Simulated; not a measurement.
# Pt4Sr2Cd8, r2SCAN: a self-consistent calculation at fixed positions

Program: an electronic-structure code (development build), plane waves with its own PAW datasets. The cell is a known structure type with other elements put in, at an estimated volume, with no exact symmetry. It was generated, and needn't be a real material.

## Input

Lengths are in Å, energies in eV and positions fractional. Keys for the starting density, mixing and convergence are left out.

```yaml
crystal:
  lattice:
    - [8.16505831, -0.07658955, 0.0068596]
    - [-0.07658955, 8.20801477, -0.03608195]
    - [0.00373292, -0.01963661, 4.38765298]
  atoms:
    - { symbol: Pt, position: [0.271347, 0.289674, 0.941721] }
    - { symbol: Pt, position: [0.239985, 0.773581, 0.476621] }
    - { symbol: Pt, position: [0.711615, 0.754779, 0.027171] }
    - { symbol: Pt, position: [0.783, 0.21441, 0.504911] }
    - { symbol: Sr, position: [0.01424, 0.996128, 0.046631] }
    - { symbol: Sr, position: [0.509371, 0.482772, 0.486468] }
    - { symbol: Cd, position: [0.848859, 0.374691, 0.014261] }
    - { symbol: Cd, position: [0.090301, 0.36074, 0.529635] }
    - { symbol: Cd, position: [0.144059, 0.583473, 0.97578] }
    - { symbol: Cd, position: [0.904873, 0.639735, 0.533446] }
    - { symbol: Cd, position: [0.350197, 0.110015, 0.518817] }
    - { symbol: Cd, position: [0.601251, 0.149376, 0.003023] }
    - { symbol: Cd, position: [0.666966, 0.931068, 0.570023] }
    - { symbol: Cd, position: [0.397261, 0.847994, 0.995982] }
kpoints:
  mp_grid: { grid: [3, 3, 4], shift: [0.0, 0.0, 0.0] }
magnetization:
  spin_polarized: false
scf:
  occupations: { method: fermi_dirac, width: 0.0554 }
  lower_state_search: "off"
hamiltonian:
  pseudopotentials: { kind: paw }
  xc: r2scan
basis:
  ecutwfc: 500
```

## Result

- Free energy: -123407.9228 eV per cell, -8814.8516 eV per atom (its zero depends on the PAW datasets)
- Energy extrapolated to zero smearing: -123407.9100 eV per cell
- Valence electrons: 252
- k-points at the start of the run: 19
- Spin: not polarised

Electrons near each atom are the smooth valence density's integral over a sphere (radii in Å: Pt 1.40, Sr 1.40, Cd 1.40). The spheres may overlap, only waves up to 11 Å⁻¹ are summed, and the values aren't ionic charges.

| Atom | Electrons |
|---|---|
| Pt 1 | 17.22 |
| Pt 2 | 17.07 |
| Pt 3 | 17.04 |
| Pt 4 | 17.23 |
| Sr 5 | 8.02 |
| Sr 6 | 8.01 |
| Cd 7 | 18.97 |
| Cd 8 | 19.06 |
| Cd 9 | 18.95 |
| Cd 10 | 18.82 |
| Cd 11 | 18.95 |
| Cd 12 | 18.96 |
| Cd 13 | 19.06 |
| Cd 14 | 18.97 |

Long-wave Fourier components of the smooth valence density, as its integral over the cell times exp(-iG·r), in electrons:

| h k l | d, Å | Re | Im |
|---|---|---|---|
| 0 1 0 | 8.207 | 2.54 | -7.75 |
| 1 0 0 | 8.164 | 1.60 | 1.01 |
| 1 -1 0 | 5.843 | -55.9 | 10.9 |
| 1 1 0 | 5.734 | -47.6 | 6.84 |
| 0 0 1 | 4.388 | 0.81 | 15.0 |
| 0 2 0 | 4.103 | -33.7 | 5.58 |
| 2 0 0 | 4.082 | -39.4 | 0.73 |
| 0 1 -1 | 3.884 | -11.7 | 2.83 |
| 1 0 1 | 3.867 | -9.14 | -0.01 |
| 1 0 -1 | 3.862 | -15.8 | 0.09 |
| 0 1 1 | 3.855 | -2.55 | 2.48 |
| 1 -2 0 | 3.694 | -0.67 | -1.40 |
| 2 -1 0 | 3.682 | -11.5 | 1.41 |
| 1 2 0 | 3.639 | 6.10 | 1.19 |

This state isn't known to be the ground state.
